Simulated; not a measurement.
# Ho4Ni4Ga4, PBE: a self-consistent calculation at fixed positions

Program: an electronic-structure code (development build), plane waves with its own PAW datasets. The cell is disordered. It was generated, and needn't be a real material.

## Input

Lengths are in Å, energies in eV and positions fractional. Keys for the starting density, mixing and convergence are left out.

```yaml
crystal:
  lattice:
    - [6.479275, 0.297617, 0.673469]
    - [-0.150905, 5.580149, 0.168605]
    - [0.645365, 0.319232, 6.161285]
  atoms:
    - { symbol: Ho, position: [0.219371, 0.286293, 0.788054] }
    - { symbol: Ho, position: [0.592502, 0.554065, 0.46503] }
    - { symbol: Ho, position: [0.213601, 0.420838, 0.27106] }
    - { symbol: Ho, position: [0.596623, 0.067017, 0.239668] }
    - { symbol: Ni, position: [0.236093, 0.871516, 0.563693] }
    - { symbol: Ni, position: [0.559507, 0.642385, 0.021407] }
    - { symbol: Ni, position: [0.925687, 0.600176, 0.666507] }
    - { symbol: Ni, position: [0.871084, 0.455402, 0.081637] }
    - { symbol: Ga, position: [0.669463, 0.906431, 0.714465] }
    - { symbol: Ga, position: [0.870257, 0.194311, 0.487274] }
    - { symbol: Ga, position: [0.702373, 0.287323, 0.832366] }
    - { symbol: Ga, position: [0.969434, 0.837371, 0.332493] }
kpoints:
  mp_grid: { grid: [3, 3, 3], shift: [0.0, 0.0, 0.0] }
magnetization:
  spin_polarized: false
scf:
  occupations: { method: fermi_dirac }
  lower_state_search: "off"
hamiltonian:
  pseudopotentials: { kind: paw }
  xc: pbe
basis:
  ecutwfc: 420
```

## Result

- Free energy: -83757.4359 eV per cell, -6979.7863 eV per atom (its zero depends on the PAW datasets)
- Energy extrapolated to zero smearing: -83756.1300 eV per cell
- Valence electrons: 208
- k-points at the start of the run: 14
- Spin: not polarised

Electrons near each atom are the smooth valence density's integral over a sphere (radii in Å: Ho 1.40, Ni 1.38, Ga 1.40). The spheres may overlap, only waves up to 11 Å⁻¹ are summed, and the values aren't ionic charges.

| Atom | Electrons |
|---|---|
| Ho 1 | 19.02 |
| Ho 2 | 19.31 |
| Ho 3 | 19.22 |
| Ho 4 | 19.17 |
| Ni 5 | 17.46 |
| Ni 6 | 17.69 |
| Ni 7 | 17.93 |
| Ni 8 | 17.75 |
| Ga 9 | 12.51 |
| Ga 10 | 12.70 |
| Ga 11 | 12.68 |
| Ga 12 | 12.31 |

Long-wave Fourier components of the smooth valence density, as its integral over the cell times exp(-iG·r), in electrons:

| h k l | d, Å | Re | Im |
|---|---|---|---|
| 1 0 0 | 6.378 | -0.24 | 26.1 |
| 0 0 1 | 6.050 | -21.8 | -1.86 |
| 0 1 0 | 5.567 | -31.8 | -3.36 |
| 1 0 1 | 4.929 | -11.6 | 18.7 |
| 0 1 1 | 4.261 | -18.9 | -13.6 |
| 1 1 0 | 4.206 | -16.8 | -10.7 |
| 1 -1 0 | 4.183 | -4.17 | 2.86 |
| 1 0 -1 | 3.995 | -14.9 | 3.10 |
| 0 1 -1 | 3.950 | -18.1 | -18.0 |
| 1 1 1 | 3.818 | -3.38 | -16.4 |
| 1 -1 1 | 3.575 | 10.5 | 14.7 |
| 1 -1 -1 | 3.320 | -13.9 | 7.01 |
| 2 0 0 | 3.189 | -15.7 | -24.8 |
| 1 1 -1 | 3.177 | -34.8 | -0.12 |

This state isn't known to be the ground state.
